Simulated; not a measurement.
# Pt2DySi2KF3Ni, PBEsol: a self-consistent calculation at fixed positions

Program: an electronic-structure code (development build), plane waves with its own PAW datasets. The cell is a stack of two films. It was generated, and needn't be a real material.

## Input

Lengths are in Å, energies in eV and positions fractional. Keys for the starting density, mixing and convergence are left out.

```yaml
crystal:
  lattice:
    - [4.137942, -0.011572, -0.033992]
    - [-0.011572, 4.122873, -0.010518]
    - [-0.080509, -0.024912, 9.801543]
  atoms:
    - { symbol: Pt, position: [0.232929, 0.921883, 0.453293] }
    - { symbol: Pt, position: [0.706784, 0.405137, 0.437348] }
    - { symbol: Dy, position: [0.24192, 0.423833, 0.186895] }
    - { symbol: Si, position: [0.721464, 0.913852, 0.325223] }
    - { symbol: Si, position: [0.731413, 0.910188, 0.061667] }
    - { symbol: K, position: [0.734402, 0.951339, 0.671341] }
    - { symbol: F, position: [0.232698, 0.95528, 0.880551] }
    - { symbol: F, position: [0.244269, 0.45286, 0.677399] }
    - { symbol: F, position: [0.74207, 0.450745, 0.878322] }
    - { symbol: Ni, position: [0.22626, 0.44932, 0.870645] }
kpoints:
  mp_grid: { grid: [4, 5, 2], shift: [0.0, 0.5, 0.5] }
magnetization:
  spin_polarized: false
scf:
  occupations: { method: cold, width: 0.072 }
  lower_state_search: "off"
hamiltonian:
  pseudopotentials: { kind: paw }
  xc: pbesol
basis:
  ecutwfc: 420
```

## Result

- Free energy: -46226.0488 eV per cell, -4622.6049 eV per atom (its zero depends on the PAW datasets)
- Energy extrapolated to zero smearing: -46226.0341 eV per cell
- Valence electrons: 112
- k-points at the start of the run: 20
- Spin: not polarised

Electrons near each atom are the smooth valence density's integral over a sphere (radii in Å: Pt 1.40, Dy 1.40, Si 1.40, K 1.40, F 0.96, Ni 1.38). The spheres may overlap, only waves up to 11 Å⁻¹ are summed, and the values aren't ionic charges.

| Atom | Electrons |
|---|---|
| Pt 1 | 17.00 |
| Pt 2 | 17.09 |
| Dy 3 | 17.83 |
| Si 4 | 3.95 |
| Si 5 | 2.88 |
| K 6 | 7.91 |
| F 7 | 6.65 |
| F 8 | 6.65 |
| F 9 | 6.65 |
| Ni 10 | 17.62 |

Long-wave Fourier components of the smooth valence density, as its integral over the cell times exp(-iG·r), in electrons:

| h k l | d, Å | Re | Im |
|---|---|---|---|
| 0 0 1 | 9.800 | -8.26 | 2.17 |
| 0 0 2 | 4.900 | 3.53 | 25.0 |
| 1 0 0 | 4.138 | 0.20 | -26.6 |
| 0 1 0 | 4.123 | -23.6 | -11.0 |
| 1 0 -1 | 3.834 | 3.56 | -16.5 |
| 0 1 -1 | 3.807 | -12.6 | -5.08 |
| 0 1 1 | 3.793 | -17.7 | -4.16 |
| 1 0 1 | 3.789 | 4.63 | -12.1 |
| 0 0 3 | 3.267 | -29.4 | 0.11 |
| 1 0 -2 | 3.187 | -4.10 | 8.09 |
| 0 1 -2 | 3.163 | 9.56 | 10.3 |
| 0 1 2 | 3.147 | 13.0 | -1.09 |
| 1 0 2 | 3.136 | 1.18 | 9.24 |
| 1 -1 0 | 2.929 | 0.87 | 5.91 |

This state isn't known to be the ground state.
